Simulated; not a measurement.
# Mn2Sb2S4Mo2, r2SCAN: a self-consistent calculation at fixed positions

Program: an electronic-structure code (development build), plane waves with its own PAW datasets. The cell is a slab in vacuum. It was generated, and needn't be a real material.

## Input

Lengths are in Å, energies in eV and positions fractional. Keys for the starting density, mixing and convergence are left out.

```yaml
crystal:
  lattice:
    - [8.545216, 0.0, 0.0]
    - [0.083136, 9.309299, 0.0]
    - [0.0, 0.0, 18.18088256]
  atoms:
    - { symbol: Mn, position: [0.845787, 0.501287, 0.50219839] }
    - { symbol: Sb, position: [0.475766, 0.818435, 0.48271868] }
    - { symbol: Sb, position: [0.223245, 0.190083, 0.5146709] }
    - { symbol: S, position: [0.758333, 0.763261, 0.46752406] }
    - { symbol: S, position: [0.927779, 0.249067, 0.53247594] }
    - { symbol: Mo, position: [0.539198, 0.428198, 0.51403618] }
    - { symbol: Mo, position: [0.142669, 0.585294, 0.48916538] }
    - { symbol: S, position: [0.519855, 0.058353, 0.50963668] }
    - { symbol: S, position: [0.142065, 0.957419, 0.48905505] }
    - { symbol: Mn, position: [0.846977, 0.00615, 0.49811489] }
kpoints:
  mp_grid: { grid: [2, 2, 1], shift: [0.0, 0.5, 0.0] }
magnetization:
  spin_polarized: false
scf:
  occupations: { method: fermi_dirac }
  lower_state_search: "off"
hamiltonian:
  pseudopotentials: { kind: paw }
  xc: r2scan
efield:
  axis: 3
  dipole_correction: true
basis:
  ecutwfc: 500
```

## Result

- Free energy: -34344.0274 eV per cell, -3434.4027 eV per atom (its zero depends on the PAW datasets)
- Energy extrapolated to zero smearing: -34343.7217 eV per cell
- Valence electrons: 112
- k-points at the start of the run: 2
- Spin: not polarised

Electrons near each atom are the smooth valence density's integral over a sphere (radii in Å: Mn 1.40, Sb 1.40, S 1.32, Mo 1.40). The spheres may overlap, only waves up to 11 Å⁻¹ are summed, and the values aren't ionic charges.

| Atom | Electrons |
|---|---|
| Mn 1 | 14.06 |
| Sb 2 | 13.03 |
| Sb 3 | 13.00 |
| S 4 | 5.25 |
| S 5 | 5.23 |
| Mo 6 | 12.09 |
| Mo 7 | 12.10 |
| S 8 | 5.30 |
| S 9 | 5.30 |
| Mn 10 | 13.95 |

Long-wave Fourier components of the smooth valence density, as its integral over the cell times exp(-iG·r), in electrons:

| h k l | d, Å | Re | Im |
|---|---|---|---|
| 0 0 1 | 18.181 | -109 | 0.02 |
| 0 1 0 | 9.309 | -0.86 | -0.32 |
| 0 0 2 | 9.090 | 102 | -0.04 |
| 1 0 0 | 8.545 | 3.69 | 5.11 |
| 0 1 1 | 8.286 | 6.79 | -0.60 |
| 0 1 -1 | 8.286 | -4.92 | 1.24 |
| 1 0 1 | 7.733 | -3.34 | -4.57 |
| 1 0 -1 | 7.733 | -4.02 | -5.51 |
| 0 1 2 | 6.504 | -12.0 | 1.41 |
| 0 1 -2 | 6.504 | 9.77 | -2.08 |
| 1 1 0 | 6.323 | -7.38 | -9.80 |
| 1 -1 0 | 6.267 | 3.23 | 3.72 |
| 1 0 2 | 6.226 | 3.05 | 4.03 |
| 1 0 -2 | 6.226 | 4.27 | 5.69 |

This state isn't known to be the ground state.
